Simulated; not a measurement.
# PtSe4, r2SCAN: a self-consistent calculation at fixed positions

Program: an electronic-structure code (development build), plane waves with its own PAW datasets. The cell is a crystal's, with a point defect. It was generated, and needn't be a real material.

## Input

Lengths are in Å, energies in eV and positions fractional. Keys for the starting density, mixing and convergence are left out.

```yaml
crystal:
  lattice:
    - [3.901457, -0.021038, -5.243094]
    - [-1.93097, 3.236359, 0.02794]
    - [3.835764, 0.028741, 5.194765]
  atoms:
    - { symbol: Pt, position: [0.001732, 0.025232, 0.01088] }
    - { symbol: Se, position: [0.051924, 0.669299, 0.314767] }
    - { symbol: Se, position: [0.524581, 0.644494, 0.77632] }
    - { symbol: Se, position: [0.454679, 0.326236, 0.198534] }
    - { symbol: Se, position: [0.95299, 0.345295, 0.712168] }
kpoints:
  mp_grid: { grid: [3, 6, 3], shift: [0.0, 0.0, 0.5] }
magnetization:
  spin_polarized: false
scf:
  occupations: { method: cold, width: 0.039 }
  lower_state_search: "off"
hamiltonian:
  pseudopotentials: { kind: paw }
  xc: r2scan
basis:
  ecutwfc: 500
```

## Result

- Free energy: -34447.9027 eV per cell, -6889.5805 eV per atom (its zero depends on the PAW datasets)
- Energy extrapolated to zero smearing: -34447.9022 eV per cell
- Valence electrons: 82
- k-points at the start of the run: 28
- Spin: not polarised

Electrons near each atom are the smooth valence density's integral over a sphere (radii in Å: Pt 1.40, Se 1.40). The spheres may overlap, only waves up to 11 Å⁻¹ are summed, and the values aren't ionic charges.

| Atom | Electrons |
|---|---|
| Pt 1 | 16.95 |
| Se 2 | 14.82 |
| Se 3 | 14.55 |
| Se 4 | 14.61 |
| Se 5 | 14.81 |

Long-wave Fourier components of the smooth valence density, as its integral over the cell times exp(-iG·r), in electrons:

| h k l | d, Å | Re | Im |
|---|---|---|---|
| 1 0 0 | 5.622 | 14.7 | -2.37 |
| 0 0 1 | 5.593 | 13.2 | 0.23 |
| 1 0 -1 | 5.218 | 13.9 | 0.86 |
| 1 -1 0 | 3.560 | 10.9 | 0.82 |
| 0 1 -1 | 3.527 | 13.2 | -1.50 |
| 1 0 1 | 3.324 | -11.9 | -1.06 |
| 1 -1 1 | 3.318 | -8.51 | 0.79 |
| 0 1 0 | 3.238 | -12.6 | -2.39 |
| 2 0 -1 | 3.090 | 13.3 | 0.63 |
| 1 0 -2 | 3.075 | 11.4 | -3.76 |
| 2 -1 0 | 2.820 | -26.6 | 0.42 |
| 2 0 0 | 2.811 | 45.4 | 1.68 |
| 0 0 2 | 2.796 | -24.2 | -1.45 |
| 0 1 -2 | 2.780 | 46.8 | 0.95 |

This state isn't known to be the ground state.
